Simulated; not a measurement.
# I4Cl8Cs4Pd2Zn2Al4O8, LDA: a self-consistent calculation at fixed positions

Program: an electronic-structure code (development build), plane waves with its own PAW datasets. The cell is a stack of two films. It was generated, and needn't be a real material.

## Input

Lengths are in Å, energies in eV and positions fractional. Keys for the starting density, mixing and convergence are left out.

```yaml
crystal:
  lattice:
    - [6.396325, -0.007399, -0.008627]
    - [-2.755569, -5.725918, -0.010216]
    - [-0.026549, 0.047704, 19.733572]
  atoms:
    - { symbol: I, position: [0.152287, 0.44052, 0.335966] }
    - { symbol: I, position: [0.617143, 0.994617, 0.719237] }
    - { symbol: I, position: [0.557815, 0.056433, 0.061749] }
    - { symbol: I, position: [0.984642, 0.613314, 0.452285] }
    - { symbol: Cl, position: [0.653166, 0.373265, 0.273564] }
    - { symbol: Cl, position: [0.082948, 0.919773, 0.66735] }
    - { symbol: Cl, position: [0.256612, 0.973593, 0.276629] }
    - { symbol: Cl, position: [0.68494, 0.525969, 0.662511] }
    - { symbol: Cl, position: [0.071214, 0.146616, 0.118709] }
    - { symbol: Cl, position: [0.506461, 0.67596, 0.509377] }
    - { symbol: Cl, position: [0.466732, 0.546643, 0.116989] }
    - { symbol: Cl, position: [0.913779, 0.092066, 0.508579] }
    - { symbol: Cs, position: [0.99366, 0.611941, 0.099332] }
    - { symbol: Cs, position: [0.447348, 0.172865, 0.489003] }
    - { symbol: Cs, position: [0.707998, 0.899939, 0.295099] }
    - { symbol: Cs, position: [0.165932, 0.442914, 0.68654] }
    - { symbol: Pd, position: [0.339594, 0.250404, 0.194989] }
    - { symbol: Pd, position: [0.801859, 0.80121, 0.583975] }
    - { symbol: Zn, position: [0.405341, 0.47826, 0.926717] }
    - { symbol: Zn, position: [0.736852, 0.141759, 0.885039] }
    - { symbol: Al, position: [0.733693, 0.641172, 0.820007] }
    - { symbol: Al, position: [0.22143, 0.129738, 0.819587] }
    - { symbol: Al, position: [0.068052, 0.801527, 0.905405] }
    - { symbol: Al, position: [0.213779, 0.627493, 0.824749] }
    - { symbol: O, position: [0.761288, 0.659151, 0.953312] }
    - { symbol: O, position: [0.924035, 0.513525, 0.865665] }
    - { symbol: O, position: [0.388783, 0.47203, 0.854463] }
    - { symbol: O, position: [0.918831, 0.959236, 0.860544] }
    - { symbol: O, position: [0.210818, 0.089574, 0.957268] }
    - { symbol: O, position: [0.34223, 0.946885, 0.859201] }
    - { symbol: O, position: [0.212126, 0.654807, 0.956502] }
    - { symbol: O, position: [0.716209, 0.14058, 0.960021] }
kpoints:
  mp_grid: { grid: [3, 3, 1], shift: [0.5, 0.0, 0.5] }
magnetization:
  spin_polarized: false
scf:
  occupations: { method: fermi_dirac }
  lower_state_search: "off"
hamiltonian:
  pseudopotentials: { kind: paw }
  xc: lda
basis:
  ecutwfc: 420
```

## Result

- Free energy: -86474.6473 eV per cell, -2702.3327 eV per atom (its zero depends on the PAW datasets)
- Energy extrapolated to zero smearing: -86474.3962 eV per cell
- Valence electrons: 280
- k-points at the start of the run: 5
- Spin: not polarised

Electrons near each atom are the smooth valence density's integral over a sphere (radii in Å: I 1.40, Cl 1.28, Cs 1.40, Pd 1.40, Zn 1.40, Al 1.40, O 0.95). The spheres may overlap, only waves up to 11 Å⁻¹ are summed, and the values aren't ionic charges.

| Atom | Electrons |
|---|---|
| I 1 | 15.00 |
| I 2 | 15.08 |
| I 3 | 14.85 |
| I 4 | 15.01 |
| Cl 5 | 6.21 |
| Cl 6 | 6.25 |
| Cl 7 | 6.25 |
| Cl 8 | 6.30 |
| Cl 9 | 6.30 |
| Cl 10 | 6.26 |
| Cl 11 | 6.21 |
| Cl 12 | 6.26 |
| Cs 13 | 6.71 |
| Cs 14 | 6.71 |
| Cs 15 | 6.71 |
| Cs 16 | 6.73 |
| Pd 17 | 17.55 |
| Pd 18 | 17.62 |
| Zn 19 | 13.29 |
| Zn 20 | 12.84 |
| Al 21 | 2.23 |
| Al 22 | 2.62 |
| Al 23 | 4.33 |
| Al 24 | 2.94 |
| O 25 | 5.46 |
| O 26 | 5.74 |
| O 27 | 6.11 |
| O 28 | 5.72 |
| O 29 | 5.43 |
| O 30 | 5.75 |
| O 31 | 5.55 |
| O 32 | 5.79 |

Long-wave Fourier components of the smooth valence density, as its integral over the cell times exp(-iG·r), in electrons:

| h k l | d, Å | Re | Im |
|---|---|---|---|
| 0 0 1 | 19.733 | 22.0 | 13.8 |
| 0 0 2 | 9.867 | 11.7 | 13.8 |
| 0 0 3 | 6.578 | -6.93 | 31.3 |
| 1 0 0 | 5.767 | -7.89 | 5.10 |
| 0 1 0 | 5.729 | 4.41 | -3.18 |
| 1 0 -1 | 5.542 | 3.56 | -14.4 |
| 1 0 1 | 5.529 | -60.0 | -14.3 |
| 0 1 -1 | 5.509 | 36.1 | -44.6 |
| 0 1 1 | 5.495 | -15.6 | -10.2 |
| 1 -1 0 | 5.396 | 7.26 | 4.26 |
| 1 -1 1 | 5.205 | -24.0 | -2.52 |
| 1 -1 -1 | 5.204 | 1.68 | 2.79 |
| 1 0 -2 | 4.989 | -2.66 | 3.00 |
| 1 0 2 | 4.969 | 22.5 | 31.5 |

This state isn't known to be the ground state.
